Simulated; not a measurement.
# Co2Y2O4, PBE +U: a self-consistent calculation at fixed positions

Program: an electronic-structure code (development build), plane waves with its own PAW datasets. The cell is a known structure type with other elements put in, at an estimated volume. It was generated, and needn't be a real material.

## Input

Lengths are in Å, energies in eV and positions fractional. Keys for the starting density, mixing and convergence are left out.

```yaml
crystal:
  lattice:
    - [1.689948, 2.927073, 0.0]
    - [-1.689948, 2.927073, 0.0]
    - [0.0, 0.0, 11.684787]
  atoms:
    - { symbol: Co, position: [0.3333, 0.3334, 0.25], spin: 3, spin_axis: [0.41206, 0.63101, 0.65729] }
    - { symbol: Co, position: [0.6666, 0.6667, 0.75], spin: 3, spin_axis: [0.25459, 0.5909, 0.76552] }
    - { symbol: "Y", position: [0.0, 0.0, 0.0] }
    - { symbol: "Y", position: [0.0, 0.0, 0.5] }
    - { symbol: O, position: [0.3333, 0.3334, 0.0816] }
    - { symbol: O, position: [0.6666, 0.6667, 0.5816] }
    - { symbol: O, position: [0.3333, 0.3334, 0.4184] }
    - { symbol: O, position: [0.6667, 0.6667, 0.9184] }
kpoints:
  mp_grid: { grid: [6, 6, 2], shift: [0.0, 0.0, 0.5] }
magnetization:
  noncollinear: true
  spin_orbit: false
scf:
  occupations: { method: fermi_dirac }
hamiltonian:
  pseudopotentials: { kind: paw }
  xc: pbe
  hubbard:
    projectors: all-electron-ortho-atomic
    sites: [{ species: Co, l: d, u_eff: 1.45 }]
basis:
  ecutwfc: 420
```

## Result

- Free energy: -20224.6993 eV per cell, -2528.0874 eV per atom (its zero depends on the PAW datasets)
- Energy extrapolated to zero smearing: -20224.6973 eV per cell
- Valence electrons: 80
- k-points at the start of the run: 72
- Spin: spinor wavefunctions
- Total spin moment of the cell: about (1.3, 2.4, 2.9) μB

Electrons near each atom are the smooth valence density's integral over a sphere (radii in Å: Co 1.39, Y 1.40, O 0.95). The spheres may overlap, only waves up to 11 Å⁻¹ are summed, and the values aren't ionic charges. The spin moments are the program's own, under a smooth weight round each atom that overlaps its neighbours', so an atom can show some of a neighbour's spin and they needn't add up to the total.

| Atom | Electrons | Spin moment (x, y, z), μB |
|---|---|---|
| Co 1 | 16.29 | 0.78, 1.19, 1.24 |
| Co 2 | 16.29 | 0.48, 1.12, 1.45 |
| Y 3 | 9.40 | 0.00, 0.00, 0.00 |
| Y 4 | 9.40 | 0.00, 0.00, 0.00 |
| O 5 | 5.79 | 0.04, 0.07, 0.07 |
| O 6 | 5.79 | 0.03, 0.06, 0.08 |
| O 7 | 5.79 | 0.04, 0.07, 0.07 |
| O 8 | 5.79 | 0.03, 0.06, 0.08 |

Eigenvalues of the Hubbard occupation matrices (spin and orbital together):

- Co 1 3d: 0.05 0.05 0.72 0.85 0.97 0.97 0.99 0.99 1.00 1.00
- Co 2 3d: 0.05 0.05 0.72 0.85 0.97 0.97 0.99 0.99 1.00 1.00

Long-wave Fourier components of the smooth valence density, as its integral over the cell times exp(-iG·r), in electrons:

| h k l | d, Å | Re | Im |
|---|---|---|---|
| 0 0 2 | 5.842 | -1.87 | 0.00 |
| 0 1 0 | 2.927 | -11.0 | 0.01 |
| 1 0 0 | 2.927 | -11.0 | -0.01 |
| 1 1 0 | 2.927 | -10.9 | 0.00 |
| 0 0 4 | 2.921 | 27.2 | 0.00 |
| 0 1 1 | 2.839 | -28.4 | 0.01 |
| 0 1 -1 | 2.839 | 28.4 | -0.01 |
| 1 0 1 | 2.839 | -28.4 | -0.01 |
| 1 0 -1 | 2.839 | 28.4 | 0.01 |
| 1 1 1 | 2.839 | 28.4 | 0.00 |
| 1 1 -1 | 2.839 | -28.4 | 0.00 |
| 0 1 2 | 2.617 | 16.3 | 0.00 |
| 0 1 -2 | 2.617 | 16.3 | 0.00 |
| 1 0 2 | 2.617 | 16.3 | 0.00 |

This state isn't known to be the ground state.
